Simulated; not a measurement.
# CsMoCl6, LDA: a self-consistent calculation at fixed positions

Program: an electronic-structure code (development build), plane waves with its own PAW datasets. The cell is a crystal's, with a point defect. It was generated, and needn't be a real material.

## Input

Lengths are in Å, energies in eV and positions fractional. Keys for the starting density, mixing and convergence are left out.

```yaml
crystal:
  lattice:
    - [-0.068477, 5.019915, 4.917972]
    - [4.967718, -0.074401, 4.923896]
    - [4.915471, 4.973591, -0.022153]
  atoms:
    - { symbol: Cs, position: [0.753037, 0.749116, 0.749196] }
    - { symbol: Mo, position: [0.99698, 0.002692, 0.004839] }
    - { symbol: Cl, position: [0.22798, 0.770366, 0.238002] }
    - { symbol: Cl, position: [0.224827, 0.765309, 0.771573] }
    - { symbol: Cl, position: [0.777622, 0.222468, 0.764221] }
    - { symbol: Cl, position: [0.762109, 0.237675, 0.236033] }
    - { symbol: Cl, position: [0.225009, 0.23847, 0.771713] }
    - { symbol: Cl, position: [0.77779, 0.766619, 0.216875] }
kpoints:
  mp_grid: { grid: [3, 3, 3], shift: [0.0, 0.0, 0.0] }
magnetization:
  spin_polarized: false
scf:
  occupations: { method: cold, width: 0.1535 }
  lower_state_search: "off"
hamiltonian:
  pseudopotentials: { kind: paw }
  xc: lda
total_charge: 2
basis:
  ecutwfc: 420
```

## Result

- Free energy: -16624.5336 eV per cell, -2078.0667 eV per atom (its zero depends on the PAW datasets)
- Energy extrapolated to zero smearing: -16624.5467 eV per cell
- Valence electrons: 63
- k-points at the start of the run: 14
- Spin: not polarised

Electrons near each atom are the smooth valence density's integral over a sphere (radii in Å: Cs 1.40, Mo 1.40, Cl 1.28). The spheres may overlap, only waves up to 11 Å⁻¹ are summed, and the values aren't ionic charges.

| Atom | Electrons |
|---|---|
| Cs 1 | 6.62 |
| Mo 2 | 12.66 |
| Cl 3 | 6.02 |
| Cl 4 | 6.02 |
| Cl 5 | 6.04 |
| Cl 6 | 6.03 |
| Cl 7 | 6.05 |
| Cl 8 | 6.08 |

Long-wave Fourier components of the smooth valence density, as its integral over the cell times exp(-iG·r), in electrons:

| h k l | d, Å | Re | Im |
|---|---|---|---|
| 0 1 0 | 5.800 | 15.1 | 6.15 |
| 1 0 0 | 5.792 | 16.5 | 6.54 |
| 0 0 1 | 5.721 | 15.5 | 5.97 |
| 1 1 1 | 5.687 | 14.2 | -6.56 |
| 1 0 1 | 5.033 | 15.9 | 0.70 |
| 0 1 1 | 4.975 | 15.6 | 0.15 |
| 1 1 0 | 4.932 | 15.8 | 0.75 |
| 1 -1 0 | 3.582 | 4.99 | 0.19 |
| 0 1 -1 | 3.533 | 4.92 | 0.42 |
| 2 1 1 | 3.513 | 4.85 | 0.35 |
| 1 0 -1 | 3.508 | 5.07 | 0.08 |
| 1 2 1 | 3.497 | 4.54 | -0.17 |
| 1 1 2 | 3.496 | 4.54 | 0.07 |
| 1 -1 1 | 3.050 | 6.28 | 3.27 |

This state isn't known to be the ground state.
